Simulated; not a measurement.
# CrKP2S7, PBE: a self-consistent calculation at fixed positions

Program: an electronic-structure code (development build), plane waves with its own PAW datasets. The cell is strained, with displaced atoms. It was generated, and needn't be a real material.

## Input

Lengths are in Å, energies in eV and positions fractional. Keys for the starting density, mixing and convergence are left out.

```yaml
crystal:
  lattice:
    - [4.41642, 4.861914, 0.023515]
    - [3.978215, -4.472637, 0.024417]
    - [0.827955, 0.040612, -6.417726]
  atoms:
    - { symbol: Cr, position: [0.492501, 0.491169, 0.036754] }
    - { symbol: K, position: [0.088271, 0.896994, 0.521444] }
    - { symbol: P, position: [0.039367, 0.352427, 0.929081] }
    - { symbol: P, position: [0.630673, 0.936545, 0.07264] }
    - { symbol: S, position: [0.781676, 0.510455, 0.749708] }
    - { symbol: S, position: [0.533108, 0.170445, 0.227318] }
    - { symbol: S, position: [0.51184, 0.869192, 0.806889] }
    - { symbol: S, position: [0.159872, 0.51274, 0.184359] }
    - { symbol: S, position: [0.316643, 0.360007, 0.697043] }
    - { symbol: S, position: [0.606746, 0.685748, 0.301315] }
    - { symbol: S, position: [0.981991, 0.003986, 0.011735] }
kpoints:
  mp_grid: { grid: [3, 3, 3], shift: [0.5, 0.0, 0.0] }
magnetization:
  spin_polarized: false
scf:
  occupations: { method: fermi_dirac, width: 0.0321 }
  lower_state_search: "off"
hamiltonian:
  pseudopotentials: { kind: paw }
  xc: pbe
basis:
  ecutwfc: 420
```

## Result

- Free energy: -12743.9761 eV per cell, -1158.5433 eV per atom (its zero depends on the PAW datasets)
- Energy extrapolated to zero smearing: -12743.9498 eV per cell
- Valence electrons: 75
- k-points at the start of the run: 14
- Spin: not polarised

Electrons near each atom are the smooth valence density's integral over a sphere (radii in Å: Cr 1.40, K 1.40, P 1.39, S 1.32). The spheres may overlap, only waves up to 11 Å⁻¹ are summed, and the values aren't ionic charges.

| Atom | Electrons |
|---|---|
| Cr 1 | 13.52 |
| K 2 | 7.81 |
| P 3 | 4.84 |
| P 4 | 5.74 |
| S 5 | 5.17 |
| S 6 | 5.67 |
| S 7 | 5.42 |
| S 8 | 5.36 |
| S 9 | 5.20 |
| S 10 | 5.52 |
| S 11 | 5.41 |

Long-wave Fourier components of the smooth valence density, as its integral over the cell times exp(-iG·r), in electrons:

| h k l | d, Å | Re | Im |
|---|---|---|---|
| 1 0 0 | 6.501 | -12.3 | -1.53 |
| 0 0 1 | 6.422 | 17.9 | -2.04 |
| 0 1 0 | 5.930 | -9.47 | 2.81 |
| 1 0 1 | 4.805 | -10.6 | 9.95 |
| 1 -1 0 | 4.652 | 15.1 | 2.37 |
| 0 1 1 | 4.557 | -9.24 | -4.87 |
| 1 0 -1 | 4.364 | -12.3 | -1.74 |
| 0 1 -1 | 4.181 | -11.1 | -5.44 |
| 1 1 0 | 4.152 | 6.82 | 2.00 |
| 1 -1 1 | 3.769 | 8.48 | 10.4 |
| 1 -1 -1 | 3.766 | 3.67 | 11.3 |
| 1 1 1 | 3.699 | 10.1 | -1.88 |
| 1 1 -1 | 3.308 | -2.33 | 3.98 |
| 2 0 0 | 3.251 | 16.8 | -9.89 |

This state isn't known to be the ground state.
